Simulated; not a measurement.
# Na2S2Hg, PBEsol: a self-consistent calculation at fixed positions

Program: an electronic-structure code (development build), plane waves with its own PAW datasets. The cell is a known structure type with other elements put in, at an estimated volume. It was generated, and needn't be a real material.

## Input

Lengths are in Å, energies in eV and positions fractional. Keys for the starting density, mixing and convergence are left out.

```yaml
crystal:
  lattice:
    - [0.0, 3.759354, 0.0]
    - [3.759354, 0.0, 0.0]
    - [1.879677, 1.879677, -7.320847]
  atoms:
    - { symbol: Na, position: [0.325, 0.325, 0.35] }
    - { symbol: Na, position: [0.675, 0.675, 0.65] }
    - { symbol: S, position: [0.147, 0.147, 0.706] }
    - { symbol: S, position: [0.853, 0.853, 0.294] }
    - { symbol: Hg, position: [0.0, 0.0, 0.0] }
kpoints:
  mp_grid: { grid: [5, 5, 3], shift: [0.0, 0.0, 0.0] }
magnetization:
  spin_polarized: false
scf:
  occupations: { method: gaussian, width: 0.1474 }
  lower_state_search: "off"
hamiltonian:
  pseudopotentials: { kind: paw }
  xc: pbesol
basis:
  ecutwfc: 420
```

## Result

- Free energy: -18392.5259 eV per cell, -3678.5052 eV per atom (its zero depends on the PAW datasets)
- Energy extrapolated to zero smearing: -18392.5259 eV per cell
- Valence electrons: 50
- k-points at the start of the run: 24
- Spin: not polarised

Electrons near each atom are the smooth valence density's integral over a sphere (radii in Å: Na 1.40, S 1.32, Hg 1.40). The spheres may overlap, only waves up to 11 Å⁻¹ are summed, and the values aren't ionic charges.

| Atom | Electrons |
|---|---|
| Na 1 | 8.46 |
| Na 2 | 8.46 |
| S 3 | 5.62 |
| S 4 | 5.62 |
| Hg 5 | 19.01 |

Long-wave Fourier components of the smooth valence density, as its integral over the cell times exp(-iG·r), in electrons:

| h k l | d, Å | Re | Im |
|---|---|---|---|
| 0 0 1 | 7.321 | 5.44 | 0.00 |
| 0 0 2 | 3.660 | 3.62 | 0.00 |
| 0 1 0 | 3.641 | 12.1 | 0.00 |
| 0 1 1 | 3.641 | 12.1 | 0.00 |
| 1 0 0 | 3.641 | 12.1 | 0.00 |
| 1 0 1 | 3.641 | 12.1 | 0.00 |
| 0 1 2 | 2.978 | 20.6 | 0.00 |
| 0 1 -1 | 2.978 | 20.6 | 0.00 |
| 1 0 2 | 2.978 | 20.6 | 0.00 |
| 1 0 -1 | 2.978 | 20.6 | 0.00 |
| 1 1 1 | 2.658 | 27.8 | 0.00 |
| 1 -1 0 | 2.658 | 27.8 | 0.00 |
| 1 1 0 | 2.499 | 2.29 | 0.00 |
| 1 1 2 | 2.499 | 2.29 | 0.00 |

This state isn't known to be the ground state.
